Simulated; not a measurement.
# TlIO3, PBE0: a self-consistent calculation at fixed positions

Program: an electronic-structure code (development build), plane waves with its own PAW datasets. The cell is a known structure type with other elements put in, at an estimated volume. It was generated, and needn't be a real material.

## Input

Lengths are in Å, energies in eV and positions fractional. Keys for the starting density, mixing and convergence are left out.

```yaml
crystal:
  lattice:
    - [4.269969, 0.0, 0.0]
    - [0.0, 4.269969, 0.0]
    - [0.0, 0.0, 4.269969]
  atoms:
    - { symbol: Tl, position: [0.0, 0.0, 0.0] }
    - { symbol: I, position: [0.5, 0.5, 0.5] }
    - { symbol: O, position: [0.5, 0.5, 0.0] }
    - { symbol: O, position: [0.0, 0.5, 0.5] }
    - { symbol: O, position: [0.5, 0.0, 0.5] }
kpoints:
  mp_grid: { grid: [3, 3, 3], shift: [0, 0, 0] }
magnetization:
  spin_polarized: false
scf:
  occupations: { method: gaussian, width: 0.0176 }
hamiltonian:
  pseudopotentials: { kind: paw }
  xc: pbe0
basis:
  ecutwfc: 420
```

## Result

The hybrid ran on the mesh above. Its free energy and density were then corrected to a 4×4×4 mesh, by adding the change that a PBE run showed between the two meshes.

- Free energy: -20656.0582 eV per cell, -4131.2116 eV per atom (its zero depends on the PAW datasets)
- Valence electrons: 48
- k-points at the start of the run: 4
- Spin: not polarised

Electrons near each atom are the smooth valence density's integral over a sphere (radii in Å: Tl 1.40, I 1.40, O 0.95). The spheres may overlap, only waves up to 11 Å⁻¹ are summed, and the values aren't ionic charges.

| Atom | Electrons |
|---|---|
| Tl 1 | 11.15 |
| I 2 | 14.96 |
| O 3 | 5.62 |
| O 4 | 5.62 |
| O 5 | 5.62 |

Long-wave Fourier components of the smooth valence density, as its integral over the cell times exp(-iG·r), in electrons:

| h k l | d, Å | Re | Im |
|---|---|---|---|
| 0 0 1 | 4.270 | -8.33 | 0.00 |
| 0 1 0 | 4.270 | -8.33 | 0.00 |
| 1 0 0 | 4.270 | -8.33 | 0.00 |
| 0 1 1 | 3.019 | 12.3 | 0.00 |
| 0 1 -1 | 3.019 | 12.3 | 0.00 |
| 1 0 1 | 3.019 | 12.3 | 0.00 |
| 1 0 -1 | 3.019 | 12.3 | 0.00 |
| 1 1 0 | 3.019 | 12.3 | 0.00 |
| 1 -1 0 | 3.019 | 12.3 | 0.00 |
| 1 1 1 | 2.465 | 8.72 | 0.00 |
| 1 1 -1 | 2.465 | 8.72 | 0.00 |
| 1 -1 1 | 2.465 | 8.72 | 0.00 |
| 1 -1 -1 | 2.465 | 8.72 | 0.00 |
| 0 0 2 | 2.135 | 21.2 | 0.00 |

This state isn't known to be the ground state.
